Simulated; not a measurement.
# Cu4S4, LDA with spin-orbit coupling: a self-consistent calculation at fixed positions

Program: an electronic-structure code (development build), plane waves with its own PAW datasets. The cell is a known structure type with other elements put in, at an estimated volume. It was generated, and needn't be a real material.

## Input

Lengths are in Å, energies in eV and positions fractional. Keys for the starting density, mixing and convergence are left out.

```yaml
crystal:
  lattice:
    - [3.27786057, 0.0, 6.41671998]
    - [-1.63892978, 2.83871381, 0.0]
    - [3.27786057, 0.0, -6.41671998]
  atoms:
    - { symbol: Cu, position: [0.29165, 0.6667, 0.04165], spin: 1, spin_axis: [0.45491, 0.0, -0.89054] }
    - { symbol: Cu, position: [0.79165, 0.6667, 0.54165], spin: 1, spin_axis: [0.45491, 0.0, -0.89054] }
    - { symbol: Cu, position: [0.2083, 0.3333, 0.4583], spin: 1, spin_axis: [0.45491, 0.0, -0.89054] }
    - { symbol: Cu, position: [0.7083, 0.3333, 0.9583], spin: 1, spin_axis: [0.45491, 0.0, -0.89054] }
    - { symbol: S, position: [0.0, 0.0, 0.0] }
    - { symbol: S, position: [0.5, 0.0, 0.5] }
    - { symbol: S, position: [0.25, 0.0, 0.75] }
    - { symbol: S, position: [0.75, 0.0, 0.25] }
kpoints:
  mp_grid: { grid: [4, 6, 4], shift: [0.5, 0.0, 0.5] }
magnetization:
  noncollinear: true
  spin_orbit: true
scf:
  occupations: { method: fermi_dirac }
hamiltonian:
  pseudopotentials: { kind: paw_fr }
  xc: lda
basis:
  ecutwfc: 420
```

## Result

- Free energy: -29702.0394 eV per cell, -3712.7549 eV per atom (its zero depends on the PAW datasets)
- Energy extrapolated to zero smearing: -29701.9729 eV per cell
- Valence electrons: 100
- k-points at the start of the run: 96
- Spin: spinor wavefunctions, with every site's spin moment under 0.01 μB

Electrons near each atom are the smooth valence density's integral over a sphere (radii in Å: Cu 1.40, S 1.32). The spheres may overlap, only waves up to 11 Å⁻¹ are summed, and the values aren't ionic charges.

| Atom | Electrons |
|---|---|
| Cu 1 | 18.60 |
| Cu 2 | 18.60 |
| Cu 3 | 18.60 |
| Cu 4 | 18.60 |
| S 5 | 5.33 |
| S 6 | 5.33 |
| S 7 | 5.33 |
| S 8 | 5.33 |

Long-wave Fourier components of the smooth valence density, as its integral over the cell times exp(-iG·r), in electrons:

| h k l | d, Å | Re | Im |
|---|---|---|---|
| 2 0 -2 | 3.208 | -48.2 | 0.00 |
| 0 1 0 | 2.839 | -19.0 | 0.00 |
| 1 0 1 | 2.839 | -19.1 | -0.01 |
| 1 -1 1 | 2.839 | -19.1 | -0.01 |
| 1 1 -1 | 2.596 | 46.8 | 0.00 |
| 1 -1 -1 | 2.596 | -46.8 | 0.00 |
| 0 0 2 | 2.596 | 46.8 | 0.01 |
| 2 0 0 | 2.596 | -46.8 | -0.01 |
| 0 1 -2 | 2.596 | -46.8 | 0.01 |
| 2 -1 0 | 2.596 | 46.8 | 0.01 |
| 2 1 -2 | 2.126 | 27.9 | 0.00 |
| 2 -1 -2 | 2.126 | 27.9 | 0.00 |
| 1 0 -3 | 2.126 | 27.9 | -0.01 |
| 3 0 -1 | 2.126 | 27.9 | 0.01 |

This state isn't known to be the ground state.
